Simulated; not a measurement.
# O4Zr2, r2SCAN: a self-consistent calculation at fixed positions

Program: an electronic-structure code (development build), plane waves with its own PAW datasets. The cell is strained, with displaced atoms. It was generated, and needn't be a real material.

## Input

Lengths are in Å, energies in eV and positions fractional. Keys for the starting density, mixing and convergence are left out.

```yaml
crystal:
  lattice:
    - [3.54501565, -0.0430476, -0.00807949]
    - [-0.0430476, 3.55904609, 0.03661294]
    - [-0.01165668, 0.05282329, 5.15305838]
  atoms:
    - { symbol: O, position: [0.00115419, 0.49702064, 0.04978549] }
    - { symbol: O, position: [0.00732745, 0.495135, 0.5481113] }
    - { symbol: O, position: [0.50472684, 0.99682627, 0.4486005] }
    - { symbol: O, position: [0.50189764, 0.00238153, 0.94976411] }
    - { symbol: Zr, position: [0.00181968, 0.00446394, 0.99760664] }
    - { symbol: Zr, position: [0.49417435, 0.49638832, 0.49986811] }
kpoints:
  mp_grid: { grid: [5, 5, 4], shift: [0.5, 0.5, 0.0] }
magnetization:
  spin_polarized: false
scf:
  occupations: { method: fermi_dirac }
  lower_state_search: "off"
hamiltonian:
  pseudopotentials: { kind: paw }
  xc: r2scan
total_charge: -1
basis:
  ecutwfc: 500
```

## Result

- Free energy: -10649.5326 eV per cell, -1774.9221 eV per atom (its zero depends on the PAW datasets)
- Energy extrapolated to zero smearing: -10649.5067 eV per cell
- Valence electrons: 49
- k-points at the start of the run: 51
- Spin: not polarised

Electrons near each atom are the smooth valence density's integral over a sphere (radii in Å: O 0.95, Zr 1.40). The spheres may overlap, only waves up to 11 Å⁻¹ are summed, and the values aren't ionic charges.

| Atom | Electrons |
|---|---|
| O 1 | 6.13 |
| O 2 | 6.15 |
| O 3 | 6.12 |
| O 4 | 6.14 |
| Zr 5 | 12.37 |
| Zr 6 | 12.38 |

Long-wave Fourier components of the smooth valence density, as its integral over the cell times exp(-iG·r), in electrons:

| h k l | d, Å | Re | Im |
|---|---|---|---|
| 0 0 1 | 5.152 | -0.01 | 0.03 |
| 0 1 0 | 3.558 | 0.00 | -0.58 |
| 1 0 0 | 3.544 | 0.00 | -0.40 |
| 0 1 1 | 2.956 | 11.9 | -0.03 |
| 1 0 -1 | 2.926 | 11.5 | 0.17 |
| 1 0 1 | 2.914 | 11.6 | 0.32 |
| 0 1 -1 | 2.900 | 11.5 | -0.24 |
| 0 0 2 | 2.576 | 23.5 | 0.32 |
| 1 -1 0 | 2.542 | -6.58 | 0.76 |
| 1 1 0 | 2.481 | -6.58 | 0.26 |
| 1 -1 -1 | 2.296 | -0.02 | -0.48 |
| 1 -1 1 | 2.264 | -0.01 | -0.23 |
| 1 1 1 | 2.245 | -0.04 | -0.32 |
| 1 1 -1 | 2.226 | 0.05 | -0.54 |

This state isn't known to be the ground state.
